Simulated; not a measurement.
# Sb4As2Se4, HSE06: a self-consistent calculation at fixed positions

Program: an electronic-structure code (development build), plane waves with its own PAW datasets. The cell is a known structure type with other elements put in, at an estimated volume. It was generated, and needn't be a real material.

## Input

Lengths are in Å, energies in eV and positions fractional. Keys for the starting density, mixing and convergence are left out.

```yaml
crystal:
  lattice:
    - [0.0, 4.109987, 0.0]
    - [5.57999, -2.054994, 0.0]
    - [-0.048959, 2.054994, -11.727468]
  atoms:
    - { symbol: Sb, position: [0.9548, 0.7341, 0.8245] }
    - { symbol: Sb, position: [0.0452, 0.2659, 0.1755] }
    - { symbol: Sb, position: [0.8119, 0.2259, 0.6021] }
    - { symbol: Sb, position: [0.1881, 0.7741, 0.3979] }
    - { symbol: As, position: [0.3942, 0.7728, 0.9844] }
    - { symbol: As, position: [0.6058, 0.2272, 0.0156] }
    - { symbol: Se, position: [0.2114, 0.1852, 0.7624] }
    - { symbol: Se, position: [0.7886, 0.8148, 0.2376] }
    - { symbol: Se, position: [0.5937, 0.779, 0.5916] }
    - { symbol: Se, position: [0.4063, 0.221, 0.4084] }
kpoints:
  mp_grid: { grid: [3, 2, 1], shift: [0, 0, 0] }
magnetization:
  spin_polarized: false
scf:
  occupations: { method: fermi_dirac, width: 0.0298 }
hamiltonian:
  pseudopotentials: { kind: paw }
  xc: hse06
basis:
  ecutwfc: 420
```

## Result

The hybrid ran on the mesh above. Its free energy and density were then corrected to a 5×3×2 mesh, by adding the change that a PBE run showed between the two meshes.

- Free energy: -57552.7268 eV per cell, -5755.2727 eV per atom (its zero depends on the PAW datasets)
- Valence electrons: 154
- k-points at the start of the run: 4
- Spin: not polarised

Electrons near each atom are the smooth valence density's integral over a sphere (radii in Å: Sb 1.40, As 1.40, Se 1.40). The spheres may overlap, only waves up to 11 Å⁻¹ are summed, and the values aren't ionic charges.

| Atom | Electrons |
|---|---|
| Sb 1 | 12.95 |
| Sb 2 | 12.95 |
| Sb 3 | 12.93 |
| Sb 4 | 12.93 |
| As 5 | 13.86 |
| As 6 | 13.86 |
| Se 7 | 15.01 |
| Se 8 | 15.01 |
| Se 9 | 15.03 |
| Se 10 | 15.03 |

Long-wave Fourier components of the smooth valence density, as its integral over the cell times exp(-iG·r), in electrons:

| h k l | d, Å | Re | Im |
|---|---|---|---|
| 0 0 1 | 11.727 | -4.75 | 0.00 |
| 0 0 2 | 5.864 | 1.65 | 0.00 |
| 0 1 0 | 5.580 | 21.2 | 0.00 |
| 0 1 -1 | 5.047 | -4.45 | 0.00 |
| 0 1 1 | 5.030 | -2.97 | 0.00 |
| 0 1 -2 | 4.051 | 13.1 | 0.00 |
| 0 1 2 | 4.034 | -18.1 | 0.00 |
| 0 0 3 | 3.909 | 6.65 | 0.00 |
| 1 0 0 | 3.807 | -4.71 | 0.00 |
| 1 -1 1 | 3.807 | -4.71 | 0.00 |
| 1 -1 0 | 3.805 | 3.63 | 0.00 |
| 1 0 1 | 3.805 | 3.63 | 0.00 |
| 1 0 -1 | 3.461 | 1.02 | 0.00 |
| 1 -1 2 | 3.461 | 1.02 | 0.00 |

This state isn't known to be the ground state.
